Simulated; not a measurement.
# BiP, PBE: a self-consistent calculation at fixed positions

Program: an electronic-structure code (development build), plane waves with its own PAW datasets. The cell is a known structure type with other elements put in, then strained and with its atoms displaced. It was generated, and needn't be a real material.

## Input

Lengths are in Å, energies in eV and positions fractional. Keys for the starting density, mixing and convergence are left out.

```yaml
crystal:
  lattice:
    - [-0.038295, 2.9284, 2.988458]
    - [2.9161, -0.003041, 2.953203]
    - [2.906238, 2.883283, 0.006822]
  atoms:
    - { symbol: Bi, position: [0.007822, 0.984222, 0.995349] }
    - { symbol: P, position: [0.458913, 0.508858, 0.517543] }
kpoints:
  mp_grid: { grid: [5, 5, 5], shift: [0.5, 0.0, 0.5] }
magnetization:
  spin_polarized: false
scf:
  occupations: { method: fermi_dirac }
  lower_state_search: "off"
hamiltonian:
  pseudopotentials: { kind: paw }
  xc: pbe
basis:
  ecutwfc: 420
```

## Result

- Free energy: -13152.0487 eV per cell, -6576.0244 eV per atom (its zero depends on the PAW datasets)
- Energy extrapolated to zero smearing: -13152.0463 eV per cell
- Valence electrons: 20
- k-points at the start of the run: 63
- Spin: not polarised

Electrons near each atom are the smooth valence density's integral over a sphere (radii in Å: Bi 1.40, P 1.39). The spheres may overlap, only waves up to 11 Å⁻¹ are summed, and the values aren't ionic charges.

| Atom | Electrons |
|---|---|
| Bi 1 | 12.71 |
| P 2 | 4.34 |

Long-wave Fourier components of the smooth valence density, as its integral over the cell times exp(-iG·r), in electrons:

| h k l | d, Å | Re | Im |
|---|---|---|---|
| 1 0 0 | 3.434 | 6.71 | -1.03 |
| 0 1 0 | 3.380 | 6.53 | 1.00 |
| 1 1 1 | 3.375 | 6.55 | 0.49 |
| 0 0 1 | 3.364 | 6.56 | 0.51 |
| 1 1 0 | 2.967 | 9.44 | 0.74 |
| 0 1 1 | 2.930 | 9.25 | 0.68 |
| 1 0 1 | 2.907 | 9.21 | 0.10 |
| 1 0 -1 | 2.095 | 5.15 | -0.21 |
| 2 1 1 | 2.091 | 5.15 | 0.29 |
| 1 -1 0 | 2.081 | 5.04 | -0.56 |
| 1 2 1 | 2.075 | 5.03 | 0.84 |
| 0 1 -1 | 2.062 | 5.00 | 0.34 |
| 1 1 2 | 2.047 | 4.90 | 0.49 |
| 2 1 0 | 1.798 | 3.54 | -0.02 |

This state isn't known to be the ground state.
